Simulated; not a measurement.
# Au2K2F8, a composed functional +U: a self-consistent calculation at fixed positions

Program: an electronic-structure code (development build), plane waves with its own PAW datasets. The cell is a known structure type with other elements put in, then strained and with its atoms displaced. It was generated, and needn't be a real material.

## Input

Lengths are in Å, energies in eV and positions fractional. Keys for the starting density, mixing and convergence are left out.

```yaml
crystal:
  lattice:
    - [0.03606, 5.992299, 0.046973]
    - [5.993656, 0.03606, -0.014612]
    - [3.028665, 2.969793, -5.68733]
  atoms:
    - { symbol: Au, position: [0.494419, 0.964831, 0.04216] }
    - { symbol: Au, position: [0.981716, 0.503251, 0.002198] }
    - { symbol: K, position: [0.234744, 0.251071, 0.533404] }
    - { symbol: K, position: [0.740212, 0.755295, 0.488047] }
    - { symbol: F, position: [0.821649, 0.288579, 0.766873] }
    - { symbol: F, position: [0.318369, 0.426261, 0.790871] }
    - { symbol: F, position: [0.504639, 0.958067, 0.718637] }
    - { symbol: F, position: [0.025144, 0.785622, 0.738495] }
    - { symbol: F, position: [0.737889, 0.563229, 0.231948] }
    - { symbol: F, position: [0.236628, 0.729306, 0.244042] }
    - { symbol: F, position: [0.002107, 0.226198, 0.23065] }
    - { symbol: F, position: [0.543258, 0.002913, 0.289497] }
kpoints:
  mp_grid: { grid: [4, 4, 3], shift: [0.5, 0.0, 0.5] }
magnetization:
  spin_polarized: false
scf:
  occupations: { method: cold, width: 0.0539 }
  lower_state_search: "off"
hamiltonian:
  pseudopotentials: { kind: paw }
  xc: { exchange: { rpbe: 0.62, rpw86: 0.38 }, correlation: pbesol }
  hubbard:
    projectors: all-electron-ortho-atomic
    sites: [{ species: Au, l: d, u_eff: 3.8 }]
basis:
  ecutwfc: 420
```

## Result

- Free energy: -36012.9968 eV per cell, -3001.0831 eV per atom (its zero depends on the PAW datasets)
- Energy extrapolated to zero smearing: -36012.9968 eV per cell
- Valence electrons: 112
- k-points at the start of the run: 24
- Spin: not polarised

Electrons near each atom are the smooth valence density's integral over a sphere (radii in Å: Au 1.40, K 1.40, F 0.96). The spheres may overlap, only waves up to 11 Å⁻¹ are summed, and the values aren't ionic charges.

| Atom | Electrons |
|---|---|
| Au 1 | 18.21 |
| Au 2 | 18.66 |
| K 3 | 7.87 |
| K 4 | 7.93 |
| F 5 | 6.62 |
| F 6 | 6.63 |
| F 7 | 6.59 |
| F 8 | 6.79 |
| F 9 | 6.75 |
| F 10 | 6.89 |
| F 11 | 6.80 |
| F 12 | 6.67 |

Eigenvalues of the Hubbard occupation matrices (for one spin):

- Au 1 5d: 0.52 0.97 0.99 0.99 1.00
- Au 2 5d: 0.49 0.95 0.99 0.99 1.00

Long-wave Fourier components of the smooth valence density, as its integral over the cell times exp(-iG·r), in electrons:

| h k l | d, Å | Re | Im |
|---|---|---|---|
| 0 0 1 | 5.703 | 17.9 | -3.30 |
| 1 0 0 | 5.339 | 0.47 | 2.14 |
| 0 1 1 | 5.316 | 0.14 | -2.85 |
| 0 1 0 | 5.295 | 0.78 | 4.88 |
| 1 0 1 | 5.270 | 7.20 | 4.09 |
| 1 1 1 | 4.263 | -28.3 | -0.09 |
| 1 -1 0 | 4.212 | -30.6 | 5.24 |
| 1 1 0 | 3.427 | -36.4 | -7.32 |
| 1 -1 -1 | 3.412 | -34.7 | -5.07 |
| 1 1 2 | 3.402 | -41.6 | 6.04 |
| 1 -1 1 | 3.365 | -30.0 | 5.74 |
| 1 0 -1 | 3.233 | -0.94 | -2.79 |
| 0 1 2 | 3.218 | -0.60 | -5.47 |
| 0 1 -1 | 3.203 | -10.6 | 3.61 |

This state isn't known to be the ground state.
